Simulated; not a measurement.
# SnCoS4Cu2, CAM-B3LYP: a self-consistent calculation at fixed positions

Program: an electronic-structure code (development build), plane waves with its own PAW datasets. The cell matches entry 1533607 of the Crystallography Open Database, at 1.021 times its volume per atom.

## Input

Lengths are in Å, energies in eV and positions fractional. Keys for the starting density, mixing and convergence are left out.

```yaml
crystal:
  lattice:
    - [0.0, 5.432846, 0.0]
    - [5.432846, 0.0, 0.0]
    - [2.716423, 2.716423, -5.431738]
  atoms:
    - { symbol: Sn, position: [0.5, 0.5, 0.0] }
    - { symbol: Co, position: [0.0, 0.0, 0.0] }
    - { symbol: S, position: [0.3753, 0.3753, 0.7336] }
    - { symbol: S, position: [0.6247, 0.1089, 0.2664] }
    - { symbol: S, position: [0.8911, 0.8911, 0.7336] }
    - { symbol: S, position: [0.1089, 0.6247, 0.2664] }
    - { symbol: Cu, position: [0.75, 0.25, 0.5] }
    - { symbol: Cu, position: [0.25, 0.75, 0.5] }
kpoints:
  mp_grid: { grid: [2, 2, 2], shift: [0, 0, 0] }
magnetization:
  spin_polarized: false
scf:
  occupations: { method: fermi_dirac, width: 0.012 }
hamiltonian:
  pseudopotentials: { kind: paw }
  xc: cam_b3lyp
basis:
  ecutwfc: 420
```

## Result

The hybrid ran on the mesh above. Its free energy and density were then corrected to a 4×4×4 mesh, by adding the change that a BLYP run showed between the two meshes.

- Free energy: -28074.1857 eV per cell, -3509.2732 eV per atom (its zero depends on the PAW datasets)
- Valence electrons: 93
- k-points at the start of the run: 4
- Spin: not polarised

Electrons near each atom are the smooth valence density's integral over a sphere (radii in Å: Sn 1.40, Co 1.39, S 1.32, Cu 1.40). The spheres may overlap, only waves up to 11 Å⁻¹ are summed, and the values aren't ionic charges.

| Atom | Electrons |
|---|---|
| Sn 1 | 12.26 |
| Co 2 | 16.43 |
| S 3 | 5.44 |
| S 4 | 5.44 |
| S 5 | 5.44 |
| S 6 | 5.44 |
| Cu 7 | 18.80 |
| Cu 8 | 18.80 |

Long-wave Fourier components of the smooth valence density, as its integral over the cell times exp(-iG·r), in electrons:

| h k l | d, Å | Re | Im |
|---|---|---|---|
| 0 0 1 | 5.432 | -9.96 | 0.00 |
| 0 1 0 | 4.859 | 4.65 | 0.00 |
| 0 1 1 | 4.859 | 4.65 | 0.00 |
| 1 0 0 | 4.859 | 4.65 | 0.00 |
| 1 0 1 | 4.859 | 4.65 | 0.00 |
| 1 1 1 | 3.842 | -8.51 | 0.00 |
| 1 -1 0 | 3.842 | -8.51 | 0.00 |
| 1 1 0 | 3.136 | 51.0 | 11.3 |
| 1 1 2 | 3.136 | 51.0 | -11.3 |
| 1 -1 1 | 3.136 | 51.0 | 11.3 |
| 1 -1 -1 | 3.136 | 51.0 | -11.3 |
| 0 1 2 | 3.013 | 4.11 | 0.00 |
| 0 1 -1 | 3.013 | 4.11 | 0.00 |
| 1 0 2 | 3.013 | 4.11 | 0.00 |

This state isn't known to be the ground state.
